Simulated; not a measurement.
# SrPtSb3, PBE: a self-consistent calculation at fixed positions

Program: an electronic-structure code (development build), plane waves with its own PAW datasets. The cell is a known structure type with other elements put in, at an estimated volume. It was generated, and needn't be a real material.

## Input

Lengths are in Å, energies in eV and positions fractional. Keys for the starting density, mixing and convergence are left out.

```yaml
crystal:
  lattice:
    - [0.0, 4.881766, 0.0]
    - [4.881766, 0.0, 0.0]
    - [2.440883, 2.440883, -5.473802]
  atoms:
    - { symbol: Sr, position: [0.0, 0.0, 0.0] }
    - { symbol: Pt, position: [0.6479, 0.6479, 0.7042] }
    - { symbol: Sb, position: [0.4004, 0.4004, 0.1992] }
    - { symbol: Sb, position: [0.7537, 0.2537, 0.4926] }
    - { symbol: Sb, position: [0.2537, 0.7537, 0.4926] }
kpoints:
  mp_grid: { grid: [4, 4, 4], shift: [0.0, 0.0, 0.5] }
magnetization:
  spin_polarized: false
scf:
  occupations: { method: cold, width: 0.1788 }
  lower_state_search: "off"
hamiltonian:
  pseudopotentials: { kind: paw }
  xc: pbe
basis:
  ecutwfc: 420
```

## Result

- Free energy: -35522.6381 eV per cell, -7104.5276 eV per atom (its zero depends on the PAW datasets)
- Energy extrapolated to zero smearing: -35522.6344 eV per cell
- Valence electrons: 73
- k-points at the start of the run: 11
- Spin: not polarised

Electrons near each atom are the smooth valence density's integral over a sphere (radii in Å: Sr 1.40, Pt 1.40, Sb 1.40). The spheres may overlap, only waves up to 11 Å⁻¹ are summed, and the values aren't ionic charges.

| Atom | Electrons |
|---|---|
| Sr 1 | 7.99 |
| Pt 2 | 17.06 |
| Sb 3 | 13.22 |
| Sb 4 | 13.19 |
| Sb 5 | 13.19 |

Long-wave Fourier components of the smooth valence density, as its integral over the cell times exp(-iG·r), in electrons:

| h k l | d, Å | Re | Im |
|---|---|---|---|
| 0 0 1 | 5.474 | -17.9 | 1.71 |
| 0 1 0 | 4.459 | -11.3 | 4.68 |
| 0 1 1 | 4.459 | -11.3 | -4.68 |
| 1 0 0 | 4.459 | -11.3 | 4.68 |
| 1 0 1 | 4.459 | -11.3 | -4.68 |
| 1 1 1 | 3.452 | 7.66 | 0.00 |
| 1 -1 0 | 3.452 | 7.66 | 0.00 |
| 0 1 -1 | 2.923 | 17.0 | -4.62 |
| 1 0 -1 | 2.923 | 17.0 | -4.62 |
| 0 1 2 | 2.923 | 17.0 | 4.62 |
| 1 0 2 | 2.923 | 17.0 | 4.62 |
| 1 1 0 | 2.920 | 21.4 | -2.74 |
| 1 -1 1 | 2.920 | 21.4 | 2.74 |
| 1 -1 -1 | 2.920 | 21.4 | -2.74 |

This state isn't known to be the ground state.
